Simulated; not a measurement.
# Bi2Se2Te, PBE: a self-consistent calculation at fixed positions

Program: an electronic-structure code (development build), plane waves with its own PAW datasets. The cell is strained, with displaced atoms. It was generated, and needn't be a real material.

## Input

Lengths are in Å, energies in eV and positions fractional. Keys for the starting density, mixing and convergence are left out.

```yaml
crystal:
  lattice:
    - [4.225285, -0.031682, 0.016548]
    - [-2.14008, 3.775916, -0.005981]
    - [-2.083365, 1.275346, 10.017597]
  atoms:
    - { symbol: Bi, position: [0.403235, 0.605751, 0.188524] }
    - { symbol: Bi, position: [0.675472, 0.37266, 0.830235] }
    - { symbol: Se, position: [0.150795, 0.766579, 0.621852] }
    - { symbol: Se, position: [0.779095, 0.193457, 0.374133] }
    - { symbol: Te, position: [0.981458, 0.98238, 0.006394] }
kpoints:
  mp_grid: { grid: [5, 5, 2], shift: [0.5, 0.0, 0.0] }
magnetization:
  spin_polarized: false
scf:
  occupations: { method: fermi_dirac }
  lower_state_search: "off"
hamiltonian:
  pseudopotentials: { kind: paw }
  xc: pbe
basis:
  ecutwfc: 420
```

## Result

- Free energy: -42711.1597 eV per cell, -8542.2319 eV per atom (its zero depends on the PAW datasets)
- Energy extrapolated to zero smearing: -42711.1529 eV per cell
- Valence electrons: 78
- k-points at the start of the run: 26
- Spin: not polarised

Electrons near each atom are the smooth valence density's integral over a sphere (radii in Å: Bi 1.40, Se 1.40, Te 1.40). The spheres may overlap, only waves up to 11 Å⁻¹ are summed, and the values aren't ionic charges.

| Atom | Electrons |
|---|---|
| Bi 1 | 12.69 |
| Bi 2 | 12.70 |
| Se 3 | 14.70 |
| Se 4 | 14.71 |
| Te 5 | 14.22 |

Long-wave Fourier components of the smooth valence density, as its integral over the cell times exp(-iG·r), in electrons:

| h k l | d, Å | Re | Im |
|---|---|---|---|
| 0 0 1 | 10.025 | 5.08 | -1.56 |
| 0 0 2 | 5.012 | -1.16 | 0.61 |
| 0 1 0 | 3.730 | 2.35 | 0.94 |
| 1 -1 -1 | 3.676 | -1.83 | 5.11 |
| 0 1 1 | 3.649 | -4.15 | -2.01 |
| 1 0 0 | 3.637 | 8.12 | 6.30 |
| 1 -1 0 | 3.604 | -8.79 | -1.65 |
| 1 0 -1 | 3.550 | -3.93 | -4.25 |
| 0 1 -1 | 3.361 | 6.23 | 0.87 |
| 0 0 3 | 3.342 | 9.66 | 2.40 |
| 1 -1 -2 | 3.317 | 10.5 | 4.44 |
| 1 0 1 | 3.301 | 2.53 | 7.75 |
| 0 1 2 | 3.190 | 48.1 | 2.79 |
| 1 -1 1 | 3.164 | 45.6 | -3.36 |

This state isn't known to be the ground state.
